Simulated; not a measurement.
# Ru2AlNb, LDA: a self-consistent calculation at fixed positions

Program: an electronic-structure code (development build), plane waves with its own PAW datasets. The cell is strained, with displaced atoms. It was generated, and needn't be a real material.

## Input

Lengths are in Å, energies in eV and positions fractional. Keys for the starting density, mixing and convergence are left out.

```yaml
crystal:
  lattice:
    - [0.001389, 3.005738, 3.104134]
    - [3.120826, -0.013842, 3.119365]
    - [3.083186, 2.983328, 0.023799]
  atoms:
    - { symbol: Ru, position: [0.255581, 0.27966, 0.26061], spin: 2, spin_axis: [1.0, 0.0, 0.0] }
    - { symbol: Ru, position: [0.741665, 0.766811, 0.699708], spin: 2, spin_axis: [1.0, 0.0, 0.0] }
    - { symbol: Al, position: [0.029172, 0.971157, 0.949389] }
    - { symbol: Nb, position: [0.536705, 0.46364, 0.48314], spin: 1, spin_axis: [1.0, 0.0, 0.0] }
kpoints:
  mp_grid: { grid: [5, 5, 5], shift: [0.0, 0.0, 0.0] }
magnetization:
  noncollinear: true
  spin_orbit: false
  spin_spiral: { q: [0.0, 0.0, 0.0] }
scf:
  occupations: { method: fermi_dirac }
hamiltonian:
  pseudopotentials: { kind: paw }
  xc: lda
basis:
  ecutwfc: 420
```

## Result

- Free energy: -16473.6317 eV per cell, -4118.4079 eV per atom (its zero depends on the PAW datasets)
- Energy extrapolated to zero smearing: -16473.6149 eV per cell
- Valence electrons: 48
- k-points at the start of the run: 63
- Spin: spinor wavefunctions, with every site's spin moment under 0.01 μB

Electrons near each atom are the smooth valence density's integral over a sphere (radii in Å: Ru 1.40, Al 1.40, Nb 1.40). The spheres may overlap, only waves up to 11 Å⁻¹ are summed, and the values aren't ionic charges.

| Atom | Electrons |
|---|---|
| Ru 1 | 15.55 |
| Ru 2 | 15.49 |
| Al 3 | 2.67 |
| Nb 4 | 11.72 |

Long-wave Fourier components of the smooth valence density, as the integral over the cell of the density times exp(-iG·r), in electrons:

| h k l | d, Å | Re | Im |
|---|---|---|---|
| 0 1 0 | 3.566 | -7.78 | -1.53 |
| 1 1 1 | 3.544 | -0.99 | -0.61 |
| 1 0 0 | 3.544 | -7.82 | 1.64 |
| 0 0 1 | 3.509 | -11.2 | -1.06 |
| 0 1 1 | 3.101 | -12.2 | 3.12 |
| 1 1 0 | 3.100 | -12.1 | 2.73 |
| 1 0 1 | 3.001 | -11.4 | -3.30 |
| 1 2 1 | 2.206 | 16.7 | -0.59 |
| 1 0 -1 | 2.179 | 17.0 | -2.91 |
| 1 -1 0 | 2.170 | 16.7 | 0.15 |
| 2 1 1 | 2.159 | 16.4 | -0.59 |
| 0 1 -1 | 2.153 | 16.5 | -2.90 |
| 1 1 2 | 2.144 | 15.4 | 2.11 |
| 0 2 1 | 1.876 | -0.12 | -2.25 |

This state isn't known to be the ground state.
